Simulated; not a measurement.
# Sn4O4Cs2Hg2F6, PBE: a self-consistent calculation at fixed positions

Program: an electronic-structure code (development build), plane waves with its own PAW datasets. The cell is a stack of two films. It was generated, and needn't be a real material.

## Input

Lengths are in Å, energies in eV and positions fractional. Keys for the starting density, mixing and convergence are left out.

```yaml
crystal:
  lattice:
    - [4.771421, 0.004147, -0.006468]
    - [-0.003691, -4.267701, -0.001462]
    - [-0.024226, 0.006155, 17.921785]
  atoms:
    - { symbol: Sn, position: [0.948349, 0.745107, 0.150764] }
    - { symbol: Sn, position: [0.940861, 0.752711, 0.360308] }
    - { symbol: Sn, position: [0.467313, 0.249528, 0.055101] }
    - { symbol: Sn, position: [0.447122, 0.254155, 0.25886] }
    - { symbol: O, position: [0.70863, 0.731995, 0.047141] }
    - { symbol: O, position: [0.713515, 0.729928, 0.244976] }
    - { symbol: O, position: [0.733213, 0.280682, 0.155927] }
    - { symbol: O, position: [0.730533, 0.288055, 0.350338] }
    - { symbol: Cs, position: [0.527347, 0.755845, 0.503738] }
    - { symbol: Cs, position: [0.529305, 0.720657, 0.772157] }
    - { symbol: Hg, position: [0.0037, 0.263997, 0.633935] }
    - { symbol: Hg, position: [0.025556, 0.241517, 0.909914] }
    - { symbol: F, position: [0.010504, 0.258224, 0.493666] }
    - { symbol: F, position: [0.03578, 0.290677, 0.776268] }
    - { symbol: F, position: [0.031776, 0.782861, 0.635686] }
    - { symbol: F, position: [0.005093, 0.726076, 0.907708] }
    - { symbol: F, position: [0.512741, 0.233975, 0.637658] }
    - { symbol: F, position: [0.514136, 0.233409, 0.908386] }
kpoints:
  mp_grid: { grid: [4, 4, 1], shift: [0.0, 0.5, 0.0] }
magnetization:
  spin_polarized: false
scf:
  occupations: { method: fermi_dirac }
  lower_state_search: "off"
hamiltonian:
  pseudopotentials: { kind: paw }
  xc: pbe
basis:
  ecutwfc: 420
```

## Result

- Free energy: -70185.1490 eV per cell, -3899.1749 eV per atom (its zero depends on the PAW datasets)
- Energy extrapolated to zero smearing: -70185.1342 eV per cell
- Valence electrons: 180
- k-points at the start of the run: 8
- Spin: not polarised

Electrons near each atom are the smooth valence density's integral over a sphere (radii in Å: Sn 1.40, O 0.95, Cs 1.40, Hg 1.40, F 0.96). The spheres may overlap, only waves up to 11 Å⁻¹ are summed, and the values aren't ionic charges.

| Atom | Electrons |
|---|---|
| Sn 1 | 12.27 |
| Sn 2 | 12.01 |
| Sn 3 | 11.97 |
| Sn 4 | 12.09 |
| O 5 | 5.51 |
| O 6 | 5.63 |
| O 7 | 5.62 |
| O 8 | 5.58 |
| Cs 9 | 6.69 |
| Cs 10 | 6.69 |
| Hg 11 | 18.44 |
| Hg 12 | 18.44 |
| F 13 | 6.62 |
| F 14 | 6.64 |
| F 15 | 6.70 |
| F 16 | 6.68 |
| F 17 | 6.64 |
| F 18 | 6.63 |

Long-wave Fourier components of the smooth valence density, as its integral over the cell times exp(-iG·r), in electrons:

| h k l | d, Å | Re | Im |
|---|---|---|---|
| 0 0 1 | 17.922 | 9.90 | 1.30 |
| 0 0 2 | 8.961 | -4.32 | -7.96 |
| 0 0 3 | 5.974 | 11.8 | 25.9 |
| 1 0 0 | 4.771 | 29.6 | 19.5 |
| 1 0 -1 | 4.614 | -28.4 | -20.1 |
| 1 0 1 | 4.608 | 10.2 | 21.9 |
| 0 0 4 | 4.480 | -31.8 | 8.90 |
| 0 1 0 | 4.268 | -5.42 | -33.4 |
| 1 0 -2 | 4.216 | 0.25 | -10.4 |
| 1 0 2 | 4.207 | 5.22 | 1.86 |
| 0 1 -1 | 4.152 | -22.1 | -6.90 |
| 0 1 1 | 4.151 | 20.5 | -4.33 |
| 0 1 -2 | 3.854 | 5.46 | -4.47 |
| 0 1 2 | 3.852 | 1.44 | -5.19 |

This state isn't known to be the ground state.
